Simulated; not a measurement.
# Se4CrNb2, PBE: a self-consistent calculation at fixed positions

Program: an electronic-structure code (development build), plane waves with its own PAW datasets. The cell matches entry 1527788 of the Crystallography Open Database, at 0.985 times its volume per atom.

## Input

Lengths are in Å, energies in eV and positions fractional. Keys for the starting density, mixing and convergence are left out.

```yaml
crystal:
  lattice:
    - [0.0, 3.463803, 0.0]
    - [3.954597, -1.731902, 5.467595]
    - [3.025748, 0.0, -5.467595]
  atoms:
    - { symbol: Se, position: [0.6353, 0.2706, 0.9746] }
    - { symbol: Se, position: [0.3647, 0.7294, 0.0254] }
    - { symbol: Cr, position: [0.0, 0.0, 0.0], spin: 3, spin_axis: [0.43308, 0.44721, -0.78259] }
    - { symbol: Se, position: [0.899, 0.798, 0.554] }
    - { symbol: Se, position: [0.101, 0.202, 0.446] }
    - { symbol: Nb, position: [0.2575, 0.515, 0.32], spin: 1, spin_axis: [-0.43308, 0.44721, 0.78259] }
    - { symbol: Nb, position: [0.7425, 0.485, 0.68], spin: 1, spin_axis: [0.43308, 0.44721, -0.78259] }
kpoints:
  mp_grid: { grid: [5, 3, 3], shift: [0.5, 0.5, 0.5] }
magnetization:
  noncollinear: true
  spin_orbit: false
scf:
  occupations: { method: cold, width: 0.2554 }
hamiltonian:
  pseudopotentials: { kind: paw }
  xc: pbe
basis:
  ecutwfc: 420
```

## Result

- Free energy: -34363.7724 eV per cell, -4909.1103 eV per atom (its zero depends on the PAW datasets)
- Energy extrapolated to zero smearing: -34363.7777 eV per cell
- Valence electrons: 104
- k-points at the start of the run: 23
- Spin: spinor wavefunctions
- Total spin moment of the cell: about (1.4, 1.4, -2.5) μB

Electrons near each atom are the smooth valence density's integral over a sphere (radii in Å: Se 1.40, Cr 1.40, Nb 1.40). The spheres may overlap, only waves up to 11 Å⁻¹ are summed, and the values aren't ionic charges. The spin moments are the program's own, under a smooth weight round each atom that overlaps its neighbours', so an atom can show some of a neighbour's spin and they needn't add up to the total.

| Atom | Electrons | Spin moment (x, y, z), μB |
|---|---|---|
| Se 1 | 15.20 | 0.00, 0.00, 0.00 |
| Se 2 | 15.20 | 0.00, 0.00, 0.00 |
| Cr 3 | 13.37 | 1.20, 1.24, -2.17 |
| Se 4 | 15.33 | 0.00, 0.00, 0.00 |
| Se 5 | 15.33 | 0.00, 0.00, 0.00 |
| Nb 6 | 11.52 | 0.00, 0.00, -0.01 |
| Nb 7 | 11.52 | 0.00, 0.00, -0.01 |

Long-wave Fourier components of the smooth valence density, as its integral over the cell times exp(-iG·r), in electrons:

| h k l | d, Å | Re | Im |
|---|---|---|---|
| 0 1 0 | 6.107 | -4.36 | 0.00 |
| 0 0 1 | 5.656 | 4.39 | 0.00 |
| 0 1 -1 | 5.468 | 12.3 | 0.00 |
| 0 1 1 | 3.478 | 4.83 | 0.00 |
| 0 2 -1 | 3.347 | 7.32 | 0.00 |
| 1 0 0 | 3.332 | 12.6 | 0.00 |
| 1 -1 0 | 3.332 | 12.6 | 0.00 |
| 0 1 -2 | 3.122 | 1.59 | 0.00 |
| 0 2 0 | 3.054 | -16.4 | 0.00 |
| 1 0 -1 | 3.029 | -1.87 | 0.00 |
| 1 -1 1 | 3.029 | -1.87 | 0.00 |
| 0 0 2 | 2.828 | 37.2 | 0.00 |
| 1 0 1 | 2.736 | -37.2 | 0.00 |
| 1 -1 -1 | 2.736 | -37.2 | 0.00 |

This state isn't known to be the ground state.
